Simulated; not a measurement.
# F6Li2Fe, PBEsol: a self-consistent calculation at fixed positions

Program: an electronic-structure code (development build), plane waves with its own PAW datasets. The cell is a known structure type with other elements put in, at an estimated volume. It was generated, and needn't be a real material.

## Input

Lengths are in Å, energies in eV and positions fractional. Keys for the starting density, mixing and convergence are left out.

```yaml
crystal:
  lattice:
    - [4.92314863, 0.0, 0.0]
    - [-2.46157432, 4.26357556, 0.0]
    - [0.0, 0.0, 4.60680218]
  atoms:
    - { symbol: F, position: [0.333, 0.0, 0.24] }
    - { symbol: F, position: [0.0, 0.333, 0.24] }
    - { symbol: F, position: [0.667, 0.667, 0.24] }
    - { symbol: F, position: [0.0, 0.667, 0.76] }
    - { symbol: F, position: [0.667, 0.0, 0.76] }
    - { symbol: F, position: [0.333, 0.333, 0.76] }
    - { symbol: Li, position: [0.3333, 0.6667, 0.5] }
    - { symbol: Li, position: [0.6667, 0.3333, 0.5] }
    - { symbol: Fe, position: [0.0, 0.0, 0.0], spin: 4.0 }
kpoints:
  mp_grid: { grid: [4, 4, 4], shift: [0.0, 0.0, 0.5] }
magnetization:
  spin_polarized: true
scf:
  occupations: { method: cold, width: 0.0674 }
hamiltonian:
  pseudopotentials: { kind: paw }
  xc: pbesol
basis:
  ecutwfc: 420
```

## Result

- Free energy: -9661.3025 eV per cell, -1073.4781 eV per atom (its zero depends on the PAW datasets)
- Energy extrapolated to zero smearing: -9661.3028 eV per cell
- Valence electrons: 64
- k-points at the start of the run: 20
- Spin: collinear
- Total spin moment of the cell: about 4.0 μB

Electrons near each atom are the smooth valence density's integral over a sphere (radii in Å: F 0.96, Li 1.40, Fe 1.40). The spheres may overlap, only waves up to 11 Å⁻¹ are summed, and the values aren't ionic charges. The spin moments are the program's own, from other spheres that don't overlap.

| Atom | Electrons | Spin moment, μB |
|---|---|---|
| F 1 | 6.64 | 0.08 |
| F 2 | 6.64 | 0.08 |
| F 3 | 6.64 | 0.08 |
| F 4 | 6.64 | 0.08 |
| F 5 | 6.64 | 0.08 |
| F 6 | 6.64 | 0.08 |
| Li 7 | 3.38 | 0.00 |
| Li 8 | 3.38 | 0.00 |
| Fe 9 | 15.66 | 3.24 |

Long-wave Fourier components of the smooth valence density, as its integral over the cell times exp(-iG·r), in electrons:

| h k l | d, Å | Re | Im |
|---|---|---|---|
| 0 0 1 | 4.607 | 11.1 | 0.00 |
| 0 1 0 | 4.264 | 10.7 | 0.00 |
| 1 0 0 | 4.264 | 10.7 | 0.00 |
| 1 -1 0 | 4.264 | 10.7 | 0.00 |
| 0 1 1 | 3.129 | 13.1 | 0.00 |
| 0 1 -1 | 3.129 | 13.1 | 0.00 |
| 1 0 1 | 3.129 | 13.1 | 0.00 |
| 1 0 -1 | 3.129 | 13.1 | 0.00 |
| 1 -1 1 | 3.129 | 13.1 | 0.00 |
| 1 -1 -1 | 3.129 | 13.1 | 0.00 |
| 1 1 0 | 2.462 | -1.20 | 0.00 |
| 2 -1 0 | 2.462 | -1.20 | 0.00 |
| 1 -2 0 | 2.462 | -1.20 | 0.00 |
| 0 0 2 | 2.303 | -14.4 | 0.00 |

This state isn't known to be the ground state.
